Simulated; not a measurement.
# O4Er4Se2, PBE +U: a self-consistent calculation at fixed positions

Program: an electronic-structure code (development build), plane waves with its own PAW datasets. The cell matches entry 2310837 of the Crystallography Open Database, at 0.963 times its volume per atom.

## Input

Lengths are in Å, energies in eV and positions fractional. Keys for the starting density, mixing and convergence are left out.

```yaml
crystal:
  lattice:
    - [3.74393072, 0.0, 0.0]
    - [-1.87196536, 3.24234077, 0.0]
    - [0.0, 0.0, 13.31504477]
  atoms:
    - { symbol: O, position: [0.3333, 0.6667, 0.31], spin: 0.0 }
    - { symbol: O, position: [0.3333, 0.6667, 0.81], spin: 0.0 }
    - { symbol: O, position: [0.6667, 0.3333, 0.19], spin: 0.0 }
    - { symbol: O, position: [0.6667, 0.3333, 0.69], spin: 0.0 }
    - { symbol: Er, position: [0.3333, 0.6667, 0.145], spin: 3.0 }
    - { symbol: Er, position: [0.3333, 0.6667, 0.645], spin: -3.0 }
    - { symbol: Er, position: [0.6667, 0.3333, 0.355], spin: 3.0 }
    - { symbol: Er, position: [0.6667, 0.3333, 0.855], spin: -3.0 }
    - { symbol: Se, position: [0.0, 0.0, 0.0], spin: 0.0 }
    - { symbol: Se, position: [0.0, 0.0, 0.5], spin: 0.0 }
kpoints:
  mp_grid: { grid: [6, 6, 2], shift: [0.0, 0.0, 0.0] }
magnetization:
  spin_polarized: true
scf:
  occupations: { method: gaussian, width: 0.1522 }
hamiltonian:
  pseudopotentials: { kind: paw }
  xc: pbe
  hubbard:
    projectors: all-electron-ortho-atomic
    sites: [{ species: Er, l: f, u: 4.56, j: 0.79 }]
basis:
  ecutwfc: 420
```

## Result

- Free energy: -61578.5287 eV per cell, -6157.8529 eV per atom (its zero depends on the PAW datasets)
- Energy extrapolated to zero smearing: -61578.5287 eV per cell
- Valence electrons: 144
- k-points at the start of the run: 40 (the crystal's symmetry wasn't imposed)
- Spin: collinear
- Total spin moment of the cell: about 0.0 μB

Electrons near each atom are the smooth valence density's integral over a sphere (radii in Å: O 0.95, Er 1.40, Se 1.40). The spheres may overlap, only waves up to 11 Å⁻¹ are summed, and the values aren't ionic charges. The spin moments are the program's own, from other spheres that don't overlap.

| Atom | Electrons | Spin moment, μB |
|---|---|---|
| O 1 | 5.77 | 0.00 |
| O 2 | 5.77 | 0.00 |
| O 3 | 5.77 | 0.00 |
| O 4 | 5.77 | 0.00 |
| Er 5 | 20.02 | 2.95 |
| Er 6 | 20.02 | -2.95 |
| Er 7 | 20.02 | 2.95 |
| Er 8 | 20.02 | -2.95 |
| Se 9 | 15.29 | 0.00 |
| Se 10 | 15.29 | 0.00 |

Long-wave Fourier components of the smooth valence density, as its integral over the cell times exp(-iG·r), in electrons:

| h k l | d, Å | Re | Im |
|---|---|---|---|
| 0 0 2 | 6.657 | -6.76 | 0.00 |
| 0 0 4 | 3.329 | -29.1 | 0.00 |
| 0 1 0 | 3.242 | -16.9 | 0.00 |
| 1 0 0 | 3.242 | -16.9 | 0.00 |
| 1 -1 0 | 3.242 | -16.9 | 0.00 |
| 0 1 2 | 2.915 | 71.9 | 0.00 |
| 0 1 -2 | 2.915 | -1.57 | -0.01 |
| 1 0 2 | 2.915 | -1.57 | -0.01 |
| 1 0 -2 | 2.915 | 71.9 | 0.00 |
| 1 -1 2 | 2.915 | 71.9 | 0.00 |
| 1 -1 -2 | 2.915 | -1.54 | 0.00 |
| 0 1 4 | 2.323 | 31.1 | 0.00 |
| 0 1 -4 | 2.323 | 45.1 | 0.00 |
| 1 0 4 | 2.323 | 45.1 | 0.00 |

This state isn't known to be the ground state. An open f shell has many self-consistent states, and a run often ends in a higher one.
